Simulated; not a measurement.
# I2N2U2, PBE: a self-consistent calculation at fixed positions

Program: an electronic-structure code (development build), plane waves with its own PAW datasets. The cell matches entry 1537498 of the Crystallography Open Database, at 1.046 times its volume per atom.

## Input

Lengths are in Å, energies in eV and positions fractional. Keys for the starting density, mixing and convergence are left out.

```yaml
crystal:
  lattice:
    - [4.050595, 0.0, 0.0]
    - [0.0, 4.050595, 0.0]
    - [0.0, 0.0, 9.345808]
  atoms:
    - { symbol: I, position: [0.0, 0.5, 0.669] }
    - { symbol: I, position: [0.5, 0.0, 0.331] }
    - { symbol: "N", position: [0.0, 0.0, 0.0] }
    - { symbol: "N", position: [0.5, 0.5, 0.0] }
    - { symbol: U, position: [0.0, 0.5, 0.121] }
    - { symbol: U, position: [0.5, 0.0, 0.879] }
kpoints:
  mp_grid: { grid: [5, 5, 2], shift: [0.0, 0.0, 0.5] }
magnetization:
  spin_polarized: false
scf:
  occupations: { method: fermi_dirac }
  lower_state_search: "off"
hamiltonian:
  pseudopotentials: { kind: paw }
  xc: pbe
basis:
  ecutwfc: 420
```

## Result

- Free energy: -43981.9205 eV per cell, -7330.3201 eV per atom (its zero depends on the PAW datasets)
- Energy extrapolated to zero smearing: -43981.5825 eV per cell
- Valence electrons: 72
- k-points at the start of the run: 6
- Spin: not polarised

Electrons near each atom are the smooth valence density's integral over a sphere (radii in Å: I 1.40, N 1.02, U 1.40). The spheres may overlap, only waves up to 11 Å⁻¹ are summed, and the values aren't ionic charges.

| Atom | Electrons |
|---|---|
| I 1 | 15.09 |
| I 2 | 15.09 |
| N 3 | 4.94 |
| N 4 | 4.94 |
| U 5 | 10.97 |
| U 6 | 10.97 |

Long-wave Fourier components of the smooth valence density, as the integral over the cell of the density times exp(-iG·r), in electrons:

| h k l | d, Å | Re | Im |
|---|---|---|---|
| 0 0 1 | 9.346 | 12.2 | 0.00 |
| 0 0 2 | 4.673 | -4.25 | 0.00 |
| 0 1 1 | 3.716 | 0.00 | -10.8 |
| 0 1 -1 | 3.716 | 0.00 | 10.8 |
| 1 0 1 | 3.716 | 0.00 | 10.8 |
| 1 0 -1 | 3.716 | 0.00 | -10.8 |
| 0 0 3 | 3.115 | 20.4 | 0.00 |
| 0 1 2 | 3.061 | 0.00 | 28.9 |
| 0 1 -2 | 3.061 | 0.00 | -28.9 |
| 1 0 2 | 3.061 | 0.00 | -28.9 |
| 1 0 -2 | 3.061 | 0.00 | 28.9 |
| 1 1 0 | 2.864 | -22.7 | 0.00 |
| 1 -1 0 | 2.864 | -22.7 | 0.00 |
| 1 1 1 | 2.739 | 8.69 | 0.00 |

This state isn't known to be the ground state.
